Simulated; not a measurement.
# La8Au8Cu8, a composed functional: a self-consistent calculation at fixed positions

Program: an electronic-structure code (development build), plane waves with its own PAW datasets. The cell is disordered. It was generated, and needn't be a real material.

## Input

Lengths are in Å, energies in eV and positions fractional. Keys for the starting density, mixing and convergence are left out.

```yaml
crystal:
  lattice:
    - [9.649061, -0.414703, -0.400224]
    - [0.858368, 6.895344, -0.007271]
    - [0.176182, -0.089532, 8.231724]
  atoms:
    - { symbol: La, position: [0.382336, 0.241553, 0.166342] }
    - { symbol: La, position: [0.233002, 0.726108, 0.753616] }
    - { symbol: La, position: [0.508501, 0.004914, 0.83432] }
    - { symbol: La, position: [0.978223, 0.483673, 0.962332] }
    - { symbol: La, position: [0.055841, 0.169801, 0.262694] }
    - { symbol: La, position: [0.787969, 0.518984, 0.301796] }
    - { symbol: La, position: [0.573682, 0.551502, 0.977179] }
    - { symbol: La, position: [0.613196, 0.186178, 0.482368] }
    - { symbol: Au, position: [0.154505, 0.664693, 0.207818] }
    - { symbol: Au, position: [0.934745, 0.157005, 0.741997] }
    - { symbol: Au, position: [0.924153, 0.795843, 0.73403] }
    - { symbol: Au, position: [0.604666, 0.87609, 0.233029] }
    - { symbol: Au, position: [0.2544, 0.136023, 0.556237] }
    - { symbol: Au, position: [0.168173, 0.131665, 0.906078] }
    - { symbol: Au, position: [0.500709, 0.547274, 0.630087] }
    - { symbol: Au, position: [0.031084, 0.648213, 0.477206] }
    - { symbol: Cu, position: [0.363415, 0.826977, 0.120692] }
    - { symbol: Cu, position: [0.483587, 0.582485, 0.322876] }
    - { symbol: Cu, position: [0.437866, 0.867604, 0.503752] }
    - { symbol: Cu, position: [0.763633, 0.04891, 0.05082] }
    - { symbol: Cu, position: [0.266542, 0.471084, 0.443071] }
    - { symbol: Cu, position: [0.75972, 0.445236, 0.705963] }
    - { symbol: Cu, position: [0.88113, 0.963949, 0.469778] }
    - { symbol: Cu, position: [0.694191, 0.77126, 0.583362] }
kpoints:
  mp_grid: { grid: [2, 3, 3], shift: [0.5, 0.0, 0.5] }
magnetization:
  spin_polarized: false
scf:
  occupations: { method: fermi_dirac }
  lower_state_search: "off"
hamiltonian:
  pseudopotentials: { kind: paw }
  xc: { exchange: r2scan, correlation: pbe }
basis:
  ecutwfc: 500
```

## Result

- Free energy: -208450.4472 eV per cell, -8685.4353 eV per atom (its zero depends on the PAW datasets)
- Energy extrapolated to zero smearing: -208450.1850 eV per cell
- Valence electrons: 392
- k-points at the start of the run: 9
- Spin: not polarised

Electrons near each atom are the smooth valence density's integral over a sphere (radii in Å: La 1.40, Au 1.40, Cu 1.40). The spheres may overlap, only waves up to 11 Å⁻¹ are summed, and the values aren't ionic charges.

| Atom | Electrons |
|---|---|
| La 1 | 8.31 |
| La 2 | 8.25 |
| La 3 | 8.27 |
| La 4 | 8.33 |
| La 5 | 8.21 |
| La 6 | 8.33 |
| La 7 | 8.31 |
| La 8 | 8.33 |
| Au 9 | 17.97 |
| Au 10 | 18.01 |
| Au 11 | 18.13 |
| Au 12 | 18.07 |
| Au 13 | 17.88 |
| Au 14 | 17.95 |
| Au 15 | 18.13 |
| Au 16 | 18.10 |
| Cu 17 | 18.62 |
| Cu 18 | 18.80 |
| Cu 19 | 18.73 |
| Cu 20 | 18.17 |
| Cu 21 | 18.70 |
| Cu 22 | 18.58 |
| Cu 23 | 18.64 |
| Cu 24 | 18.69 |

Long-wave Fourier components of the smooth valence density, as its integral over the cell times exp(-iG·r), in electrons:

| h k l | d, Å | Re | Im |
|---|---|---|---|
| 1 0 0 | 9.633 | -13.9 | 2.27 |
| 0 0 1 | 8.232 | -64.3 | 3.26 |
| 0 1 0 | 6.926 | 11.2 | 54.2 |
| 1 0 -1 | 6.317 | 41.7 | -37.0 |
| 1 0 1 | 6.201 | -20.0 | 31.7 |
| 1 1 0 | 5.851 | 4.39 | -15.5 |
| 1 -1 0 | 5.420 | 20.6 | 41.5 |
| 0 1 -1 | 5.320 | 0.06 | -36.6 |
| 0 1 1 | 5.280 | 48.9 | -23.4 |
| 2 0 0 | 4.816 | 0.60 | 15.4 |
| 1 1 -1 | 4.810 | -18.3 | -22.8 |
| 1 1 1 | 4.729 | 36.3 | -14.9 |
| 1 -1 -1 | 4.537 | -72.3 | -32.7 |
| 1 -1 1 | 4.517 | 4.39 | 28.0 |

This state isn't known to be the ground state.
